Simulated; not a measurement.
# F6MnTl2Na, LDA +U: a self-consistent calculation at fixed positions

Program: an electronic-structure code (development build), plane waves with its own PAW datasets. The cell is a known structure type with other elements put in, at an estimated volume. It was generated, and needn't be a real material.

## Input

Lengths are in Å, energies in eV and positions fractional. Keys for the starting density, mixing and convergence are left out.

```yaml
crystal:
  lattice:
    - [0.0, 5.60704, 0.0]
    - [5.60704, 0.0, 0.0]
    - [2.80352, 2.80352, -4.104562]
  atoms:
    - { symbol: F, position: [0.231, 0.231, 0.538] }
    - { symbol: F, position: [0.769, 0.769, 0.462] }
    - { symbol: Mn, position: [0.0, 0.0, 0.0], spin: 4.5 }
    - { symbol: Tl, position: [0.75, 0.25, 0.5] }
    - { symbol: Tl, position: [0.25, 0.75, 0.5] }
    - { symbol: F, position: [0.221, 0.221, 0.0] }
    - { symbol: F, position: [0.221, 0.779, 0.0] }
    - { symbol: F, position: [0.779, 0.779, 0.0] }
    - { symbol: F, position: [0.779, 0.221, 0.0] }
    - { symbol: Na, position: [0.5, 0.5, 0.0] }
kpoints:
  mp_grid: { grid: [4, 4, 5], shift: [0.0, 0.0, 0.0] }
magnetization:
  spin_polarized: true
scf:
  occupations: { method: fermi_dirac, width: 0.0355 }
hamiltonian:
  pseudopotentials: { kind: paw }
  xc: lda
  hubbard:
    projectors: atomic
    sites: [{ species: Mn, l: d, u: 4.34, j: 0.49 }]
    double_counting: amf
basis:
  ecutwfc: 420
```

## Result

- Free energy: -32369.8467 eV per cell, -3236.9847 eV per atom (its zero depends on the PAW datasets)
- Energy extrapolated to zero smearing: -32369.8467 eV per cell
- Valence electrons: 92
- k-points at the start of the run: 42 (the crystal's symmetry wasn't imposed)
- Spin: collinear
- Total spin moment of the cell: about 0.0 μB

Electrons near each atom are the smooth valence density's integral over a sphere (radii in Å: F 0.96, Mn 1.40, Tl 1.40, Na 1.40). The spheres may overlap, only waves up to 11 Å⁻¹ are summed, and the values aren't ionic charges. The spin moments are the program's own, from other spheres that don't overlap.

| Atom | Electrons | Spin moment, μB |
|---|---|---|
| F 1 | 6.71 | -0.01 |
| F 2 | 6.71 | -0.01 |
| Mn 3 | 17.12 | 0.00 |
| Tl 4 | 11.16 | 0.00 |
| Tl 5 | 11.16 | 0.00 |
| F 6 | 6.77 | 0.01 |
| F 7 | 6.77 | 0.01 |
| F 8 | 6.77 | 0.01 |
| F 9 | 6.77 | 0.01 |
| Na 10 | 8.62 | 0.00 |

Eigenvalues of the Hubbard occupation matrices (spin up; spin down):

- Mn 3 3d: 0.16 0.34 0.41 0.99 0.99; 0.19 0.34 0.42 0.99 1.00

Long-wave Fourier components of the smooth valence density, as its integral over the cell times exp(-iG·r), in electrons:

| h k l | d, Å | Re | Im |
|---|---|---|---|
| 0 1 0 | 4.630 | 10.8 | 0.00 |
| 0 1 1 | 4.630 | 10.8 | 0.00 |
| 1 0 0 | 4.630 | 10.8 | 0.00 |
| 1 0 1 | 4.630 | 10.8 | 0.00 |
| 0 0 1 | 4.105 | 14.0 | 0.00 |
| 1 1 1 | 3.965 | 14.6 | 0.00 |
| 1 -1 0 | 3.965 | 14.6 | 0.00 |
| 1 1 0 | 2.852 | 19.9 | 0.00 |
| 1 1 2 | 2.852 | 19.9 | 0.00 |
| 1 -1 1 | 2.852 | 19.9 | 0.00 |
| 1 -1 -1 | 2.852 | 19.9 | 0.00 |
| 0 2 1 | 2.804 | 20.1 | 0.00 |
| 2 0 1 | 2.804 | 19.9 | 0.00 |
| 0 1 2 | 2.459 | 3.00 | 0.00 |

This state isn't known to be the ground state.
